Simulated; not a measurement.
# Li4Si2Zr, PBE: a self-consistent calculation at fixed positions

Program: an electronic-structure code (development build), plane waves with its own PAW datasets. The cell is a known structure type with other elements put in, then strained and with its atoms displaced. It was generated, and needn't be a real material.

## Input

Lengths are in Å, energies in eV and positions fractional. Keys for the starting density, mixing and convergence are left out.

```yaml
crystal:
  lattice:
    - [4.673898, -0.033837, 0.014024]
    - [-2.366253, 4.026813, -0.02078]
    - [-2.328714, 1.333142, 6.021663]
  atoms:
    - { symbol: Li, position: [0.830915, 0.345206, 0.340248] }
    - { symbol: Li, position: [0.260461, 0.851181, 0.651398] }
    - { symbol: Li, position: [0.956664, 0.051469, 0.762901] }
    - { symbol: Li, position: [0.058851, 0.88569, 0.240255] }
    - { symbol: Si, position: [0.643372, 0.460774, 0.933182] }
    - { symbol: Si, position: [0.328585, 0.650158, 0.081899] }
    - { symbol: Zr, position: [0.524876, 0.441388, 0.540837] }
kpoints:
  mp_grid: { grid: [5, 5, 3], shift: [0.0, 0.0, 0.0] }
magnetization:
  spin_polarized: false
scf:
  occupations: { method: fermi_dirac, width: 0.0835 }
  lower_state_search: "off"
hamiltonian:
  pseudopotentials: { kind: paw }
  xc: pbe
basis:
  ecutwfc: 420
```

## Result

- Free energy: -6271.6611 eV per cell, -895.9516 eV per atom (its zero depends on the PAW datasets)
- Energy extrapolated to zero smearing: -6271.6040 eV per cell
- Valence electrons: 32
- k-points at the start of the run: 38
- Spin: not polarised

Electrons near each atom are the smooth valence density's integral over a sphere (radii in Å: Li 1.40, Si 1.40, Zr 1.40). The spheres may overlap, only waves up to 11 Å⁻¹ are summed, and the values aren't ionic charges.

| Atom | Electrons |
|---|---|
| Li 1 | 3.02 |
| Li 2 | 3.07 |
| Li 3 | 2.92 |
| Li 4 | 2.82 |
| Si 5 | 3.31 |
| Si 6 | 3.09 |
| Zr 7 | 10.14 |

Long-wave Fourier components of the smooth valence density, as its integral over the cell times exp(-iG·r), in electrons:

| h k l | d, Å | Re | Im |
|---|---|---|---|
| 0 0 1 | 6.033 | -6.84 | 2.19 |
| 1 -1 -1 | 3.958 | -4.26 | 0.74 |
| 0 1 0 | 3.920 | -6.40 | -0.93 |
| 1 0 0 | 3.919 | -4.64 | 0.56 |
| 1 -1 0 | 3.719 | 5.19 | -5.65 |
| 1 0 -1 | 3.666 | 4.66 | 1.87 |
| 0 1 1 | 3.657 | 4.97 | 3.74 |
| 0 0 2 | 3.017 | 1.17 | -2.94 |
| 0 1 -1 | 3.011 | 3.60 | 1.94 |
| 1 -1 -2 | 3.010 | 4.35 | 0.11 |
| 1 0 1 | 3.005 | 5.01 | -3.06 |
| 1 -1 1 | 2.715 | -3.02 | 5.45 |
| 1 0 -2 | 2.686 | -4.67 | -2.51 |
| 0 1 2 | 2.678 | -5.01 | -1.40 |

This state isn't known to be the ground state.
